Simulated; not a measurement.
# Mn4Al4F20, PBEsol: a self-consistent calculation at fixed positions

Program: an electronic-structure code (development build), plane waves with its own PAW datasets. The cell is strained, with displaced atoms. It was generated, and needn't be a real material.

## Input

Lengths are in Å, energies in eV and positions fractional. Keys for the starting density, mixing and convergence are left out.

```yaml
crystal:
  lattice:
    - [7.141025, -0.008281, -0.048279]
    - [1.790949, -4.981562, 0.008362]
    - [0.06424, 0.03955, -9.71536]
  atoms:
    - { symbol: Mn, position: [0.261933, 0.013461, 0.987794] }
    - { symbol: Mn, position: [0.752402, 0.009615, 0.980518] }
    - { symbol: Mn, position: [0.244203, 0.996338, 0.507088] }
    - { symbol: Mn, position: [0.771002, 0.989854, 0.509699] }
    - { symbol: Al, position: [0.104344, 0.595448, 0.758789] }
    - { symbol: Al, position: [0.607761, 0.572541, 0.746194] }
    - { symbol: Al, position: [0.399987, 0.404672, 0.255607] }
    - { symbol: Al, position: [0.897624, 0.409913, 0.249082] }
    - { symbol: F, position: [0.174305, 0.338629, 0.886623] }
    - { symbol: F, position: [0.670618, 0.351243, 0.873992] }
    - { symbol: F, position: [0.358469, 0.670127, 0.388051] }
    - { symbol: F, position: [0.84739, 0.623151, 0.384361] }
    - { symbol: F, position: [0.329158, 0.680466, 0.109398] }
    - { symbol: F, position: [0.825311, 0.673513, 0.109946] }
    - { symbol: F, position: [0.162555, 0.318151, 0.612546] }
    - { symbol: F, position: [0.65306, 0.352059, 0.631997] }
    - { symbol: F, position: [0.037442, 0.852914, 0.895579] }
    - { symbol: F, position: [0.527613, 0.866163, 0.879044] }
    - { symbol: F, position: [0.473772, 0.147114, 0.388391] }
    - { symbol: F, position: [0.946446, 0.170612, 0.387559] }
    - { symbol: F, position: [0.452615, 0.182491, 0.112343] }
    - { symbol: F, position: [0.971392, 0.151429, 0.10959] }
    - { symbol: F, position: [0.040005, 0.857005, 0.618373] }
    - { symbol: F, position: [0.537734, 0.829849, 0.602638] }
    - { symbol: F, position: [0.34764, 0.625311, 0.748884] }
    - { symbol: F, position: [0.837997, 0.619705, 0.744109] }
    - { symbol: F, position: [0.154663, 0.385664, 0.253897] }
    - { symbol: F, position: [0.648107, 0.36998, 0.23285] }
kpoints:
  mp_grid: { grid: [3, 4, 2], shift: [0.5, 0.5, 0.5] }
magnetization:
  spin_polarized: false
scf:
  occupations: { method: fermi_dirac }
  lower_state_search: "off"
hamiltonian:
  pseudopotentials: { kind: paw }
  xc: pbesol
basis:
  ecutwfc: 420
```

## Result

- Free energy: -33593.4385 eV per cell, -1199.7657 eV per atom (its zero depends on the PAW datasets)
- Energy extrapolated to zero smearing: -33592.8036 eV per cell
- Valence electrons: 212
- k-points at the start of the run: 12
- Spin: not polarised

Electrons near each atom are the smooth valence density's integral over a sphere (radii in Å: Mn 1.40, Al 1.40, F 0.96). The spheres may overlap, only waves up to 11 Å⁻¹ are summed, and the values aren't ionic charges.

| Atom | Electrons |
|---|---|
| Mn 1 | 14.31 |
| Mn 2 | 14.08 |
| Mn 3 | 14.30 |
| Mn 4 | 13.94 |
| Al 5 | 3.92 |
| Al 6 | 6.11 |
| Al 7 | 4.55 |
| Al 8 | 4.62 |
| F 9 | 6.77 |
| F 10 | 6.80 |
| F 11 | 6.73 |
| F 12 | 6.77 |
| F 13 | 6.69 |
| F 14 | 6.70 |
| F 15 | 6.73 |
| F 16 | 6.84 |
| F 17 | 6.73 |
| F 18 | 6.71 |
| F 19 | 6.71 |
| F 20 | 6.73 |
| F 21 | 6.74 |
| F 22 | 6.71 |
| F 23 | 6.72 |
| F 24 | 6.71 |
| F 25 | 6.82 |
| F 26 | 6.81 |
| F 27 | 6.81 |
| F 28 | 6.82 |

Long-wave Fourier components of the smooth valence density, as its integral over the cell times exp(-iG·r), in electrons:

| h k l | d, Å | Re | Im |
|---|---|---|---|
| 0 0 1 | 9.714 | 0.50 | 5.38 |
| 1 0 0 | 6.716 | -0.41 | 0.03 |
| 1 0 1 | 5.565 | -2.95 | -1.71 |
| 1 0 -1 | 5.485 | -0.95 | -0.44 |
| 0 1 0 | 4.979 | 28.6 | -2.06 |
| 1 1 0 | 4.868 | 2.17 | -4.04 |
| 0 0 2 | 4.857 | 33.0 | 0.96 |
| 0 1 -1 | 4.446 | 18.9 | -6.96 |
| 0 1 1 | 4.417 | -17.2 | 1.22 |
| 1 1 1 | 4.358 | -0.66 | 4.79 |
| 1 1 -1 | 4.347 | -1.99 | 1.89 |
| 1 0 2 | 3.965 | 2.08 | -2.90 |
| 1 0 -2 | 3.908 | 3.77 | -2.31 |
| 0 1 -2 | 3.491 | 63.0 | -0.48 |

This state isn't known to be the ground state.
